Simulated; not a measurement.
# Au2Ir2In8, a composed functional: a self-consistent calculation at fixed positions

Program: an electronic-structure code (development build), plane waves with its own PAW datasets. The cell is a slab in vacuum. It was generated, and needn't be a real material.

## Input

Lengths are in Å, energies in eV and positions fractional. Keys for the starting density, mixing and convergence are left out.

```yaml
crystal:
  lattice:
    - [8.309569, 0.0, 0.0]
    - [0.192464, 8.769066, 0.0]
    - [0.0, 0.0, 19.81458743]
  atoms:
    - { symbol: Au, position: [0.251554, 0.618093, 0.56920679] }
    - { symbol: Au, position: [0.770683, 0.759117, 0.54865965] }
    - { symbol: Ir, position: [0.276589, 0.92112, 0.49350444] }
    - { symbol: Ir, position: [0.775881, 0.243408, 0.42897689] }
    - { symbol: In, position: [0.067073, 0.700277, 0.43101453] }
    - { symbol: In, position: [0.447165, 0.727841, 0.44119097] }
    - { symbol: In, position: [0.559143, 0.410748, 0.50404442] }
    - { symbol: In, position: [0.923061, 0.425196, 0.49316657] }
    - { symbol: In, position: [0.231862, 0.211737, 0.54426938] }
    - { symbol: In, position: [0.764964, 0.158072, 0.57102312] }
    - { symbol: In, position: [0.002685, 0.100632, 0.48301719] }
    - { symbol: In, position: [0.51745, 0.098014, 0.45926962] }
kpoints:
  mp_grid: { grid: [2, 2, 1], shift: [0.5, 0.0, 0.0] }
magnetization:
  spin_polarized: false
scf:
  occupations: { method: gaussian, width: 0.2865 }
  lower_state_search: "off"
hamiltonian:
  pseudopotentials: { kind: paw }
  xc:
    exchange: { pbe: { weight: 1.0, kappa: 0.521, mu: 0.1868 } }
    correlation: lyp
efield:
  axis: 3
  dipole_correction: true
basis:
  ecutwfc: 420
```

## Result

- Free energy: -94342.5936 eV per cell, -7861.8828 eV per atom (its zero depends on the PAW datasets)
- Energy extrapolated to zero smearing: -94342.4278 eV per cell
- Valence electrons: 176
- k-points at the start of the run: 2
- Spin: not polarised

Electrons near each atom are the smooth valence density's integral over a sphere (radii in Å: Au 1.40, Ir 1.40, In 1.40). The spheres may overlap, only waves up to 11 Å⁻¹ are summed, and the values aren't ionic charges.

| Atom | Electrons |
|---|---|
| Au 1 | 17.62 |
| Au 2 | 17.61 |
| Ir 3 | 15.93 |
| Ir 4 | 16.11 |
| In 5 | 11.32 |
| In 6 | 11.52 |
| In 7 | 11.44 |
| In 8 | 11.63 |
| In 9 | 11.52 |
| In 10 | 11.43 |
| In 11 | 11.79 |
| In 12 | 11.56 |

Long-wave Fourier components of the smooth valence density, as its integral over the cell times exp(-iG·r), in electrons:

| h k l | d, Å | Re | Im |
|---|---|---|---|
| 0 0 1 | 19.815 | -165 | -0.10 |
| 0 0 2 | 9.907 | 135 | 0.14 |
| 0 1 0 | 8.769 | 5.20 | -2.44 |
| 1 0 0 | 8.308 | 3.66 | 2.09 |
| 0 1 1 | 8.019 | -8.70 | -0.73 |
| 0 1 -1 | 8.019 | -2.42 | 6.55 |
| 1 0 1 | 7.661 | 0.21 | -0.40 |
| 1 0 -1 | 7.661 | -6.58 | -2.29 |
| 0 0 3 | 6.605 | -93.2 | -0.18 |
| 0 1 2 | 6.566 | 12.2 | 2.56 |
| 0 1 -2 | 6.566 | 0.67 | -11.0 |
| 1 0 2 | 6.366 | -3.72 | -2.57 |
| 1 0 -2 | 6.366 | 7.66 | 1.37 |
| 1 1 0 | 6.098 | 25.1 | -4.47 |

This state isn't known to be the ground state.
